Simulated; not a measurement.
# RbHgN3O6, PBE: a self-consistent calculation at fixed positions

Program: an electronic-structure code (development build), plane waves with its own PAW datasets. The cell matches entry 1010349 of the Crystallography Open Database, at 1.028 times its volume per atom.

## Input

Lengths are in Å, energies in eV and positions fractional. Keys for the starting density, mixing and convergence are left out.

```yaml
crystal:
  lattice:
    - [5.499699, 0.0, 0.0]
    - [0.0, 5.499699, 0.0]
    - [0.0, 0.0, 5.499699]
  atoms:
    - { symbol: Rb, position: [0.0, 0.0, 0.0] }
    - { symbol: Hg, position: [0.5, 0.5, 0.5] }
    - { symbol: "N", position: [0.0, 0.5, 0.5] }
    - { symbol: "N", position: [0.5, 0.0, 0.5] }
    - { symbol: "N", position: [0.5, 0.5, 0.0] }
    - { symbol: O, position: [0.0, 0.24, 0.5] }
    - { symbol: O, position: [0.0, 0.76, 0.5] }
    - { symbol: O, position: [0.5, 0.0, 0.24] }
    - { symbol: O, position: [0.5, 0.0, 0.76] }
    - { symbol: O, position: [0.24, 0.5, 0.0] }
    - { symbol: O, position: [0.76, 0.5, 0.0] }
kpoints:
  mp_grid: { grid: [4, 4, 4], shift: [0.0, 0.0, 0.0] }
magnetization:
  spin_polarized: false
scf:
  occupations: { method: fermi_dirac }
  lower_state_search: "off"
hamiltonian:
  pseudopotentials: { kind: paw }
  xc: pbe
basis:
  ecutwfc: 420
```

## Result

- Free energy: -21613.8293 eV per cell, -1964.8936 eV per atom (its zero depends on the PAW datasets)
- Energy extrapolated to zero smearing: -21613.5653 eV per cell
- Valence electrons: 80
- k-points at the start of the run: 11
- Spin: not polarised

Electrons near each atom are the smooth valence density's integral over a sphere (radii in Å: Rb 1.40, Hg 1.40, N 1.02, O 0.95). The spheres may overlap, only waves up to 11 Å⁻¹ are summed, and the values aren't ionic charges.

| Atom | Electrons |
|---|---|
| Rb 1 | 7.46 |
| Hg 2 | 18.47 |
| N 3 | 4.93 |
| N 4 | 4.93 |
| N 5 | 4.93 |
| O 6 | 5.51 |
| O 7 | 5.51 |
| O 8 | 5.51 |
| O 9 | 5.51 |
| O 10 | 5.51 |
| O 11 | 5.51 |

Long-wave Fourier components of the smooth valence density, as its integral over the cell times exp(-iG·r), in electrons:

| h k l | d, Å | Re | Im |
|---|---|---|---|
| 0 0 1 | 5.500 | -13.9 | 0.00 |
| 0 1 0 | 5.500 | -13.9 | 0.00 |
| 1 0 0 | 5.500 | -13.9 | 0.00 |
| 0 1 1 | 3.889 | 6.84 | 0.00 |
| 0 1 -1 | 3.889 | 6.84 | 0.00 |
| 1 0 1 | 3.889 | 6.84 | 0.00 |
| 1 0 -1 | 3.889 | 6.84 | 0.00 |
| 1 1 0 | 3.889 | 6.84 | 0.00 |
| 1 -1 0 | 3.889 | 6.84 | 0.00 |
| 1 1 1 | 3.175 | -0.66 | 0.00 |
| 1 1 -1 | 3.175 | -0.66 | 0.00 |
| 1 -1 1 | 3.175 | -0.66 | 0.00 |
| 1 -1 -1 | 3.175 | -0.66 | 0.00 |
| 0 0 2 | 2.750 | 31.7 | 0.00 |

This state isn't known to be the ground state.
